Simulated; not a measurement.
# TbGe2, PBE: a self-consistent calculation at fixed positions

Program: an electronic-structure code (development build), plane waves with its own PAW datasets. The cell is a crystal's, with a point defect. It was generated, and needn't be a real material.

## Input

Lengths are in Å, energies in eV and positions fractional. Keys for the starting density, mixing and convergence are left out.

```yaml
crystal:
  lattice:
    - [4.235152, 0.038552, 0.007847]
    - [0.038552, 4.250642, 0.019079]
    - [0.007847, 0.019079, 4.275609]
  atoms:
    - { symbol: Tb, position: [0.003507, 0.055677, 0.015525] }
    - { symbol: Ge, position: [0.958192, 0.481903, 0.538297] }
    - { symbol: Ge, position: [0.500942, 0.024261, 0.428767] }
kpoints:
  mp_grid: { grid: [4, 4, 4], shift: [0.0, 0.5, 0.5] }
magnetization:
  spin_polarized: false
scf:
  occupations: { method: fermi_dirac }
  lower_state_search: "off"
hamiltonian:
  pseudopotentials: { kind: paw }
  xc: pbe
basis:
  ecutwfc: 420
```

## Result

- Free energy: -18529.2763 eV per cell, -6176.4254 eV per atom (its zero depends on the PAW datasets)
- Energy extrapolated to zero smearing: -18528.8790 eV per cell
- Valence electrons: 47
- k-points at the start of the run: 32
- Spin: not polarised

Electrons near each atom are the smooth valence density's integral over a sphere (radii in Å: Tb 1.40, Ge 1.40). The spheres may overlap, only waves up to 11 Å⁻¹ are summed, and the values aren't ionic charges.

| Atom | Electrons |
|---|---|
| Tb 1 | 16.94 |
| Ge 2 | 12.84 |
| Ge 3 | 12.86 |

Long-wave Fourier components of the smooth valence density, as its integral over the cell times exp(-iG·r), in electrons:

| h k l | d, Å | Re | Im |
|---|---|---|---|
| 0 0 1 | 4.276 | -6.93 | -3.65 |
| 0 1 0 | 4.250 | 13.5 | -7.98 |
| 1 0 0 | 4.235 | 14.0 | 2.72 |
| 0 1 1 | 3.028 | 10.8 | -9.16 |
| 1 1 0 | 3.027 | -7.72 | -6.35 |
| 1 0 1 | 3.014 | 10.6 | 2.59 |
| 1 0 -1 | 3.003 | 11.7 | -8.00 |
| 0 1 -1 | 3.001 | 12.3 | 5.98 |
| 1 -1 0 | 2.973 | -8.10 | 0.93 |
| 1 1 1 | 2.481 | 25.4 | -0.87 |
| 1 1 -1 | 2.460 | 23.3 | -2.59 |
| 1 -1 -1 | 2.445 | 24.7 | 4.69 |
| 1 -1 1 | 2.437 | 24.8 | 6.15 |
| 0 0 2 | 2.138 | 19.6 | 0.81 |

This state isn't known to be the ground state.
